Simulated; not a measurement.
# As2Ag2Se2, B3LYP5: a self-consistent calculation at fixed positions

Program: an electronic-structure code (development build), plane waves with its own PAW datasets. The cell is a known structure type with other elements put in, at an estimated volume. It was generated, and needn't be a real material.

## Input

Lengths are in Å, energies in eV and positions fractional. Keys for the starting density, mixing and convergence are left out.

```yaml
crystal:
  lattice:
    - [4.420922, 0.0, 0.0]
    - [-2.210461, 3.828635, 0.0]
    - [0.0, 0.0, 8.525584]
  atoms:
    - { symbol: As, position: [0.3333, 0.6667, 0.25] }
    - { symbol: As, position: [0.6666, 0.3333, 0.75] }
    - { symbol: Ag, position: [0.3333, 0.6667, 0.75] }
    - { symbol: Ag, position: [0.6666, 0.3333, 0.25] }
    - { symbol: Se, position: [0.0, 0.0, 0.0] }
    - { symbol: Se, position: [0.0, 0.0, 0.5] }
kpoints:
  mp_grid: { grid: [3, 3, 1], shift: [0, 0, 0] }
magnetization:
  spin_polarized: false
scf:
  occupations: { method: fermi_dirac }
hamiltonian:
  pseudopotentials: { kind: paw }
  xc: b3lyp5
basis:
  ecutwfc: 420
```

## Result

The hybrid ran on the mesh above. Its free energy and density were then corrected to a 5×5×2 mesh, by adding the change that a BLYP run showed between the two meshes.

- Free energy: -35869.0428 eV per cell, -5978.1738 eV per atom (its zero depends on the PAW datasets)
- Valence electrons: 100
- k-points at the start of the run: 4
- Spin: not polarised

Electrons near each atom are the smooth valence density's integral over a sphere (radii in Å: As 1.40, Ag 1.40, Se 1.40). The spheres may overlap, only waves up to 11 Å⁻¹ are summed, and the values aren't ionic charges.

| Atom | Electrons |
|---|---|
| As 1 | 13.76 |
| As 2 | 13.76 |
| Ag 3 | 18.10 |
| Ag 4 | 18.10 |
| Se 5 | 14.69 |
| Se 6 | 14.69 |

Long-wave Fourier components of the smooth valence density, as its integral over the cell times exp(-iG·r), in electrons:

| h k l | d, Å | Re | Im |
|---|---|---|---|
| 0 0 2 | 4.263 | -28.5 | 0.00 |
| 0 1 0 | 3.829 | -1.15 | 0.00 |
| 1 0 0 | 3.829 | -1.14 | -0.01 |
| 1 -1 0 | 3.829 | -1.14 | -0.01 |
| 0 1 1 | 3.493 | -5.28 | 0.00 |
| 0 1 -1 | 3.493 | 5.28 | 0.00 |
| 1 0 1 | 3.493 | 5.27 | 0.00 |
| 1 0 -1 | 3.493 | -5.27 | 0.00 |
| 1 -1 1 | 3.493 | -5.27 | 0.00 |
| 1 -1 -1 | 3.493 | 5.27 | 0.00 |
| 0 1 2 | 2.848 | 42.7 | 0.00 |
| 0 1 -2 | 2.848 | 42.7 | 0.00 |
| 1 0 2 | 2.848 | 42.7 | 0.01 |
| 1 0 -2 | 2.848 | 42.7 | 0.01 |

This state isn't known to be the ground state.
